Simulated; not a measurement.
# Li2Cr2S4, r2SCAN: a self-consistent calculation at fixed positions

Program: an electronic-structure code (development build), plane waves with its own PAW datasets. The cell is a known structure type with other elements put in, at an estimated volume. It was generated, and needn't be a real material. It carries a charge of +1 e.

## Input

Lengths are in Å, energies in eV and positions fractional. Keys for the starting density, mixing and convergence are left out.

```yaml
crystal:
  lattice:
    - [1.68188135, 2.91311077, 0.0]
    - [-3.3637627, 3.88414737, 6.1058709]
    - [1.68188135, 0.97103659, 6.1058709]
  atoms:
    - { symbol: Li, position: [0.25, 0.25, 0.25] }
    - { symbol: Li, position: [0.75, 0.75, 0.75] }
    - { symbol: Cr, position: [0.0, 0.0, 0.0] }
    - { symbol: Cr, position: [0.5, 0.5, 0.5] }
    - { symbol: S, position: [0.09995, 0.63335, 0.16675] }
    - { symbol: S, position: [0.59995, 0.13335, 0.66675] }
    - { symbol: S, position: [0.40005, 0.86665, 0.33325] }
    - { symbol: S, position: [0.90005, 0.36665, 0.83325] }
kpoints:
  mp_grid: { grid: [6, 3, 4], shift: [0.5, 0.0, 0.5] }
magnetization:
  spin_polarized: true
scf:
  occupations: { method: fermi_dirac }
hamiltonian:
  pseudopotentials: { kind: paw }
  xc: r2scan
total_charge: 1
basis:
  ecutwfc: 500
```

## Result

- Free energy: -10816.5836 eV per cell, -1352.0730 eV per atom (its zero depends on the PAW datasets)
- Energy extrapolated to zero smearing: -10816.5302 eV per cell
- Valence electrons: 57
- k-points at the start of the run: 36
- Spin: collinear
- Total spin moment of the cell: about 5.0 μB

Electrons near each atom are the smooth valence density's integral over a sphere (radii in Å: Li 1.40, Cr 1.40, S 1.32). The spheres may overlap, only waves up to 11 Å⁻¹ are summed, and the values aren't ionic charges. The spin moments are the program's own, from other spheres that don't overlap.

| Atom | Electrons | Spin moment, μB |
|---|---|---|
| Li 1 | 2.52 | 0.00 |
| Li 2 | 2.52 | 0.00 |
| Cr 3 | 13.81 | 2.45 |
| Cr 4 | 13.81 | 2.45 |
| S 5 | 5.52 | -0.11 |
| S 6 | 5.52 | -0.11 |
| S 7 | 5.52 | -0.11 |
| S 8 | 5.52 | -0.11 |

Long-wave Fourier components of the smooth valence density, as the integral over the cell of the density times exp(-iG·r), in electrons:

| h k l | d, Å | Re | Im |
|---|---|---|---|
| 0 1 1 | 6.106 | 26.0 | 0.00 |
| 0 2 2 | 3.053 | 13.8 | 0.00 |
| 1 1 0 | 2.877 | 13.6 | 0.00 |
| 1 0 1 | 2.877 | 13.6 | 0.00 |
| 0 2 0 | 2.877 | 13.6 | 0.00 |
| 1 2 1 | 2.776 | 12.2 | 0.00 |
| 1 -1 0 | 2.776 | 12.2 | 0.00 |
| 0 1 -1 | 2.776 | 12.2 | 0.00 |
| 1 0 -1 | 2.458 | 25.6 | 0.00 |
| 1 1 2 | 2.458 | 25.6 | 0.00 |
| 0 3 1 | 2.458 | 25.6 | 0.00 |
| 1 3 2 | 2.280 | 9.10 | 0.00 |
| 1 -2 -1 | 2.280 | 9.10 | 0.00 |
| 0 0 2 | 2.280 | 9.10 | 0.00 |

This state isn't known to be the ground state.
